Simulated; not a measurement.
# Te6Ga6, PBE: a self-consistent calculation at fixed positions

Program: an electronic-structure code (development build), plane waves with its own PAW datasets. The cell is strained, with displaced atoms. It was generated, and needn't be a real material.

## Input

Lengths are in Å, energies in eV and positions fractional. Keys for the starting density, mixing and convergence are left out.

```yaml
crystal:
  lattice:
    - [-0.008113, 4.112039, 0.002522]
    - [8.743901, -2.073335, -0.178177]
    - [-2.413399, -0.001075, -10.054704]
  atoms:
    - { symbol: Te, position: [0.480033, 0.920203, 0.17528] }
    - { symbol: Te, position: [0.563738, 0.074025, 0.809357] }
    - { symbol: Te, position: [0.194249, 0.326242, 0.545449] }
    - { symbol: Te, position: [0.843862, 0.700012, 0.453796] }
    - { symbol: Ga, position: [0.735089, 0.543467, 0.187881] }
    - { symbol: Ga, position: [0.243022, 0.500893, 0.828805] }
    - { symbol: Ga, position: [0.415845, 0.91573, 0.423821] }
    - { symbol: Ga, position: [0.566293, 0.112863, 0.583835] }
    - { symbol: Te, position: [0.189773, 0.330862, 0.139958] }
    - { symbol: Te, position: [0.757028, 0.664821, 0.797324] }
    - { symbol: Ga, position: [0.796895, 0.74598, 0.123274] }
    - { symbol: Ga, position: [0.124478, 0.293356, 0.929431] }
kpoints:
  mp_grid: { grid: [5, 2, 2], shift: [0.0, 0.0, 0.5] }
magnetization:
  spin_polarized: false
scf:
  occupations: { method: fermi_dirac }
  lower_state_search: "off"
hamiltonian:
  pseudopotentials: { kind: paw }
  xc: pbe
basis:
  ecutwfc: 420
```

## Result

- Free energy: -64575.8674 eV per cell, -5381.3223 eV per atom (its zero depends on the PAW datasets)
- Energy extrapolated to zero smearing: -64575.8596 eV per cell
- Valence electrons: 174
- k-points at the start of the run: 10
- Spin: not polarised

Electrons near each atom are the smooth valence density's integral over a sphere (radii in Å: Te 1.40, Ga 1.40). The spheres may overlap, only waves up to 11 Å⁻¹ are summed, and the values aren't ionic charges.

| Atom | Electrons |
|---|---|
| Te 1 | 14.31 |
| Te 2 | 14.15 |
| Te 3 | 14.02 |
| Te 4 | 14.03 |
| Ga 5 | 12.34 |
| Ga 6 | 12.23 |
| Ga 7 | 12.21 |
| Ga 8 | 12.30 |
| Te 9 | 14.41 |
| Te 10 | 14.17 |
| Ga 11 | 12.56 |
| Ga 12 | 12.50 |

Long-wave Fourier components of the smooth valence density, as the integral over the cell of the density times exp(-iG·r), in electrons:

| h k l | d, Å | Re | Im |
|---|---|---|---|
| 0 0 1 | 10.101 | 6.30 | 0.05 |
| 0 1 0 | 8.540 | -7.75 | 3.18 |
| 0 1 -1 | 7.340 | -37.1 | -0.87 |
| 0 1 1 | 5.927 | 4.99 | -6.00 |
| 0 0 2 | 5.051 | -3.32 | -8.44 |
| 0 1 -2 | 4.822 | 15.1 | -13.6 |
| 0 2 -1 | 4.274 | -30.2 | 1.02 |
| 0 2 0 | 4.270 | -8.35 | 1.03 |
| 1 -1 0 | 4.002 | 7.49 | 9.11 |
| 1 0 0 | 3.994 | -15.5 | 4.15 |
| 0 1 2 | 3.990 | -4.28 | -14.7 |
| 1 -1 1 | 3.784 | 4.35 | 9.16 |
| 1 0 -1 | 3.781 | 3.31 | 0.71 |
| 0 2 -2 | 3.670 | -41.4 | 7.20 |

This state isn't known to be the ground state.
